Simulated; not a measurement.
# As4Pa2, PBE: a self-consistent calculation at fixed positions

Program: an electronic-structure code (development build), plane waves with its own PAW datasets. The cell is strained, with displaced atoms. It was generated, and needn't be a real material.

## Input

Lengths are in Å, energies in eV and positions fractional. Keys for the starting density, mixing and convergence are left out.

```yaml
crystal:
  lattice:
    - [4.066149, 0.001024, -0.027108]
    - [0.001024, 4.032599, 0.026928]
    - [-0.055522, 0.055152, 8.325629]
  atoms:
    - { symbol: As, position: [0.001527, 0.510062, 0.329934] }
    - { symbol: As, position: [0.493105, 0.999251, 0.677106] }
    - { symbol: As, position: [0.996413, 0.000906, 0.004298] }
    - { symbol: As, position: [0.512087, 0.501911, 0.00916] }
    - { symbol: Pa, position: [0.001743, 0.50378, 0.736991] }
    - { symbol: Pa, position: [0.511283, 0.997213, 0.266969] }
kpoints:
  mp_grid: { grid: [5, 5, 2], shift: [0.0, 0.0, 0.0] }
magnetization:
  spin_polarized: false
scf:
  occupations: { method: fermi_dirac }
  lower_state_search: "off"
hamiltonian:
  pseudopotentials: { kind: paw }
  xc: pbe
basis:
  ecutwfc: 420
```

## Result

- Free energy: -46725.3314 eV per cell, -7787.5552 eV per atom (its zero depends on the PAW datasets)
- Energy extrapolated to zero smearing: -46725.2519 eV per cell
- Valence electrons: 86
- k-points at the start of the run: 26
- Spin: not polarised

Electrons near each atom are the smooth valence density's integral over a sphere (radii in Å: As 1.40, Pa 1.40). The spheres may overlap, only waves up to 11 Å⁻¹ are summed, and the values aren't ionic charges.

| Atom | Electrons |
|---|---|
| As 1 | 14.21 |
| As 2 | 14.21 |
| As 3 | 14.11 |
| As 4 | 14.11 |
| Pa 5 | 9.67 |
| Pa 6 | 9.70 |

Long-wave Fourier components of the smooth valence density, as its integral over the cell times exp(-iG·r), in electrons:

| h k l | d, Å | Re | Im |
|---|---|---|---|
| 0 0 1 | 8.325 | 13.0 | -0.88 |
| 0 0 2 | 4.162 | -4.51 | -1.06 |
| 1 0 0 | 4.066 | 0.05 | 0.96 |
| 0 1 0 | 4.032 | 0.04 | 1.18 |
| 1 0 -1 | 3.673 | -1.19 | 8.50 |
| 0 1 1 | 3.648 | 0.85 | 7.54 |
| 1 0 1 | 3.634 | 0.67 | -5.90 |
| 0 1 -1 | 3.610 | -0.25 | -8.26 |
| 1 0 -2 | 2.928 | 0.99 | -14.3 |
| 0 1 2 | 2.916 | -1.13 | -14.6 |
| 1 0 2 | 2.889 | 0.50 | 16.2 |
| 0 1 -2 | 2.877 | -0.16 | 13.5 |
| 1 1 0 | 2.864 | -8.42 | -0.08 |
| 1 -1 0 | 2.862 | -8.40 | -0.92 |

This state isn't known to be the ground state.
